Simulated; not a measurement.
# BaGeHGa, PBE: a self-consistent calculation at fixed positions

Program: an electronic-structure code (development build), plane waves with its own PAW datasets. The cell is a known structure type with other elements put in, at an estimated volume. It was generated, and needn't be a real material.

## Input

Lengths are in Å, energies in eV and positions fractional. Keys for the starting density, mixing and convergence are left out.

```yaml
crystal:
  lattice:
    - [4.400023, 0.0, 0.0]
    - [-2.200012, 3.810537, 0.0]
    - [0.0, 0.0, 5.095229]
  atoms:
    - { symbol: Ba, position: [0.0, 0.0, 0.0] }
    - { symbol: Ge, position: [0.3333, 0.6667, 0.4521] }
    - { symbol: H, position: [0.6667, 0.3333, 0.9366] }
    - { symbol: Ga, position: [0.6667, 0.3333, 0.6006] }
kpoints:
  mp_grid: { grid: [5, 5, 4], shift: [0.0, 0.0, 0.0] }
magnetization:
  spin_polarized: false
scf:
  occupations: { method: cold, width: 0.0523 }
  lower_state_search: "off"
hamiltonian:
  pseudopotentials: { kind: paw }
  xc: pbe
basis:
  ecutwfc: 420
```

## Result

- Free energy: -14045.3063 eV per cell, -3511.3266 eV per atom (its zero depends on the PAW datasets)
- Energy extrapolated to zero smearing: -14045.3063 eV per cell
- Valence electrons: 38
- k-points at the start of the run: 33
- Spin: not polarised

Electrons near each atom are the smooth valence density's integral over a sphere (radii in Å: Ba 1.40, Ge 1.40, H 0.66, Ga 1.40). The spheres may overlap, only waves up to 11 Å⁻¹ are summed, and the values aren't ionic charges.

| Atom | Electrons |
|---|---|
| Ba 1 | 7.42 |
| Ge 2 | 12.87 |
| H 3 | 0.68 |
| Ga 4 | 12.09 |

Long-wave Fourier components of the smooth valence density, as its integral over the cell times exp(-iG·r), in electrons:

| h k l | d, Å | Re | Im |
|---|---|---|---|
| 0 0 1 | 5.095 | -13.2 | 3.39 |
| 1 0 0 | 3.811 | -6.10 | 0.00 |
| 0 1 0 | 3.811 | -6.10 | 0.00 |
| 1 -1 0 | 3.811 | -6.11 | 0.00 |
| 0 1 1 | 3.052 | 19.0 | -3.64 |
| 0 1 -1 | 3.052 | 4.06 | -0.89 |
| 1 0 1 | 3.052 | 4.06 | 0.89 |
| 1 0 -1 | 3.052 | 19.0 | 3.64 |
| 1 -1 1 | 3.052 | 19.0 | -3.64 |
| 1 -1 -1 | 3.052 | 4.08 | -0.89 |
| 0 0 2 | 2.548 | 12.4 | -2.49 |
| 1 1 0 | 2.200 | 17.3 | 0.00 |
| 2 -1 0 | 2.200 | 17.3 | 0.00 |
| 1 -2 0 | 2.200 | 17.3 | 0.00 |

This state isn't known to be the ground state.
